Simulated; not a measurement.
# Pt3Mg3Nd3, a composed functional: a self-consistent calculation at fixed positions

Program: an electronic-structure code (development build), plane waves with its own PAW datasets. The cell is strained, with displaced atoms. It was generated, and needn't be a real material.

## Input

Lengths are in Å, energies in eV and positions fractional. Keys for the starting density, mixing and convergence are left out.

```yaml
crystal:
  lattice:
    - [7.219588, -0.005392, -0.046723]
    - [-3.614464, 6.344104, 0.009024]
    - [-0.025678, -0.009099, 4.089873]
  atoms:
    - { symbol: Pt, position: [0.346098, 0.695867, 0.547852] }
    - { symbol: Pt, position: [0.667998, 0.327914, 0.586436] }
    - { symbol: Mg, position: [0.257704, 0.016199, 0.51026] }
    - { symbol: Mg, position: [0.751402, 0.766432, 0.521729] }
    - { symbol: Mg, position: [0.0075, 0.242079, 0.533389] }
    - { symbol: Pt, position: [0.996603, 0.002434, 0.036698] }
    - { symbol: Nd, position: [0.602724, 0.992701, 0.973447] }
    - { symbol: Nd, position: [0.458416, 0.446417, 0.975315] }
    - { symbol: Nd, position: [0.993122, 0.572359, 0.035452] }
kpoints:
  mp_grid: { grid: [3, 3, 5], shift: [0.0, 0.5, 0.5] }
magnetization:
  spin_polarized: false
scf:
  occupations: { method: fermi_dirac }
  lower_state_search: "off"
hamiltonian:
  pseudopotentials: { kind: paw }
  xc:
    exchange: { pbe: { weight: 1.0, kappa: 1.15, mu: 0.2583 } }
    correlation: pbesol
basis:
  ecutwfc: 420
```

## Result

- Free energy: -65804.8799 eV per cell, -7311.6533 eV per atom (its zero depends on the PAW datasets)
- Energy extrapolated to zero smearing: -65804.0456 eV per cell
- Valence electrons: 126
- k-points at the start of the run: 23
- Spin: not polarised

Electrons near each atom are the smooth valence density's integral over a sphere (radii in Å: Pt 1.40, Mg 1.40, Nd 1.40). The spheres may overlap, only waves up to 11 Å⁻¹ are summed, and the values aren't ionic charges.

| Atom | Electrons |
|---|---|
| Pt 1 | 17.14 |
| Pt 2 | 17.20 |
| Mg 3 | 9.17 |
| Mg 4 | 9.28 |
| Mg 5 | 9.19 |
| Pt 6 | 17.13 |
| Nd 7 | 11.78 |
| Nd 8 | 11.71 |
| Nd 9 | 11.64 |

Long-wave Fourier components of the smooth valence density, as its integral over the cell times exp(-iG·r), in electrons:

| h k l | d, Å | Re | Im |
|---|---|---|---|
| 0 1 0 | 6.341 | 3.86 | 1.56 |
| 1 -1 0 | 6.278 | 0.93 | 1.85 |
| 1 0 0 | 6.270 | -1.08 | 5.13 |
| 0 0 1 | 4.090 | -8.83 | 12.3 |
| 1 -2 0 | 3.651 | 24.0 | 4.60 |
| 1 1 0 | 3.646 | 21.5 | -5.05 |
| 2 -1 0 | 3.610 | 17.7 | 2.20 |
| 1 0 -1 | 3.446 | 14.1 | 14.5 |
| 0 1 -1 | 3.444 | 2.00 | 4.53 |
| 1 -1 -1 | 3.441 | 11.2 | 5.45 |
| 0 1 1 | 3.430 | 9.57 | -4.81 |
| 1 -1 1 | 3.413 | 10.7 | -5.50 |
| 1 0 1 | 3.405 | 7.37 | -6.17 |
| 0 2 0 | 3.171 | 5.69 | 0.74 |

This state isn't known to be the ground state.
